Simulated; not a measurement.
# As2Li2O6, BLYP: a self-consistent calculation at fixed positions

Program: an electronic-structure code (development build), plane waves with its own PAW datasets. The cell is strained, with displaced atoms. It was generated, and needn't be a real material.

## Input

Lengths are in Å, energies in eV and positions fractional. Keys for the starting density, mixing and convergence are left out.

```yaml
crystal:
  lattice:
    - [2.413001, 4.163204, -0.073556]
    - [-2.395034, 4.152831, -0.062595]
    - [-0.016787, -2.849452, 4.803228]
  atoms:
    - { symbol: As, position: [0.339398, 0.339141, 0.993591] }
    - { symbol: As, position: [0.632999, 0.678534, 0.976383] }
    - { symbol: Li, position: [0.163754, 0.142562, 0.443447] }
    - { symbol: Li, position: [0.845618, 0.880021, 0.557556] }
    - { symbol: O, position: [0.329554, 0.497439, 0.75136] }
    - { symbol: O, position: [0.934005, 0.32252, 0.774325] }
    - { symbol: O, position: [0.557515, 0.903422, 0.771904] }
    - { symbol: O, position: [0.713814, 0.441637, 0.20249] }
    - { symbol: O, position: [0.093349, 0.700719, 0.216536] }
    - { symbol: O, position: [0.408782, 0.054295, 0.202292] }
kpoints:
  mp_grid: { grid: [5, 5, 4], shift: [0.5, 0.0, 0.5] }
magnetization:
  spin_polarized: false
scf:
  occupations: { method: methfessel_paxton, width: 0.0163 }
  lower_state_search: "off"
hamiltonian:
  pseudopotentials: { kind: paw }
  xc: blyp
basis:
  ecutwfc: 420
```

## Result

- Free energy: -13558.3953 eV per cell, -1355.8395 eV per atom (its zero depends on the PAW datasets)
- Energy extrapolated to zero smearing: -13558.3953 eV per cell
- Valence electrons: 72
- k-points at the start of the run: 50
- Spin: not polarised

Electrons near each atom are the smooth valence density's integral over a sphere (radii in Å: As 1.40, Li 1.40, O 0.95). The spheres may overlap, only waves up to 11 Å⁻¹ are summed, and the values aren't ionic charges.

| Atom | Electrons |
|---|---|
| As 1 | 16.16 |
| As 2 | 16.45 |
| Li 3 | 3.51 |
| Li 4 | 2.94 |
| O 5 | 5.91 |
| O 6 | 5.85 |
| O 7 | 5.86 |
| O 8 | 5.81 |
| O 9 | 5.76 |
| O 10 | 5.77 |

Long-wave Fourier components of the smooth valence density, as the integral over the cell of the density times exp(-iG·r), in electrons:

| h k l | d, Å | Re | Im |
|---|---|---|---|
| 0 0 1 | 4.756 | 25.8 | 2.72 |
| 1 1 -1 | 4.026 | -10.3 | 1.07 |
| 1 0 0 | 3.981 | -15.0 | -2.53 |
| 0 1 0 | 3.975 | -12.7 | -0.05 |
| 1 0 -1 | 3.632 | -13.6 | 2.17 |
| 0 1 -1 | 3.610 | -14.0 | 2.85 |
| 1 1 0 | 3.541 | -13.0 | -2.43 |
| 1 1 -2 | 2.752 | -10.2 | 3.62 |
| 0 1 1 | 2.690 | -10.3 | -1.81 |
| 1 0 1 | 2.684 | -14.9 | -2.75 |
| 2 1 -1 | 2.405 | 7.99 | 2.10 |
| 1 -1 0 | 2.404 | 10.8 | 2.29 |
| 1 2 -1 | 2.396 | 9.41 | -4.74 |
| 0 0 2 | 2.378 | -1.61 | -0.39 |

This state isn't known to be the ground state.
